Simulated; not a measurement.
# Ni4N, PBE0: a self-consistent calculation at fixed positions

Program: an electronic-structure code (development build), plane waves with its own PAW datasets. The cell is a known structure type with other elements put in, at an estimated volume. It was generated, and needn't be a real material.

## Input

Lengths are in Å, energies in eV and positions fractional. Keys for the starting density, mixing and convergence are left out.

```yaml
crystal:
  lattice:
    - [3.69878, 0.0, 0.0]
    - [0.0, 3.69878, 0.0]
    - [0.0, 0.0, 3.69878]
  atoms:
    - { symbol: Ni, position: [0.265, 0.265, 0.265], spin: 2.0 }
    - { symbol: Ni, position: [0.265, 0.735, 0.735], spin: 2.0 }
    - { symbol: Ni, position: [0.735, 0.735, 0.265], spin: -2.0 }
    - { symbol: Ni, position: [0.735, 0.265, 0.735], spin: -2.0 }
    - { symbol: "N", position: [0.0, 0.0, 0.0] }
kpoints:
  mp_grid: { grid: [5, 5, 5], shift: [0, 0, 0] }
magnetization:
  spin_polarized: true
scf:
  occupations: { method: gaussian, width: 0.1369 }
hamiltonian:
  pseudopotentials: { kind: paw }
  xc: pbe0
basis:
  ecutwfc: 420
```

## Result

- Free energy: -23733.7078 eV per cell, -4746.7416 eV per atom (its zero depends on the PAW datasets)
- Energy extrapolated to zero smearing: -23733.7070 eV per cell
- Valence electrons: 77
- k-points at the start of the run: 27
- Spin: collinear
- Total spin moment of the cell: about 0.8 μB

Electrons near each atom are the smooth valence density's integral over a sphere (radii in Å: Ni 1.38, N 1.02). The spheres may overlap, only waves up to 11 Å⁻¹ are summed, and the values aren't ionic charges. The spin moments are the program's own, from other spheres that don't overlap.

| Atom | Electrons | Spin moment, μB |
|---|---|---|
| Ni 1 | 18.37 | 0.16 |
| Ni 2 | 18.37 | 0.16 |
| Ni 3 | 18.37 | 0.07 |
| Ni 4 | 18.37 | 0.07 |
| N 5 | 5.51 | 0.13 |

Long-wave Fourier components of the smooth valence density, as its integral over the cell times exp(-iG·r), in electrons:

| h k l | d, Å | Re | Im |
|---|---|---|---|
| 0 0 1 | 3.699 | -1.82 | 0.00 |
| 0 1 0 | 3.699 | -1.82 | 0.00 |
| 1 0 0 | 3.699 | -1.82 | 0.01 |
| 0 1 1 | 2.615 | 3.37 | 0.00 |
| 0 1 -1 | 2.615 | 3.36 | 0.00 |
| 1 0 1 | 2.615 | 3.37 | 0.00 |
| 1 0 -1 | 2.615 | 3.37 | 0.00 |
| 1 1 0 | 2.615 | 3.37 | 0.00 |
| 1 -1 0 | 2.615 | 3.37 | 0.00 |
| 1 1 1 | 2.135 | 2.28 | 43.6 |
| 1 1 -1 | 2.135 | 2.29 | -43.6 |
| 1 -1 1 | 2.135 | 2.29 | -43.6 |
| 1 -1 -1 | 2.135 | 2.28 | 43.6 |
| 0 0 2 | 1.849 | -36.8 | 0.00 |

This state isn't known to be the ground state.
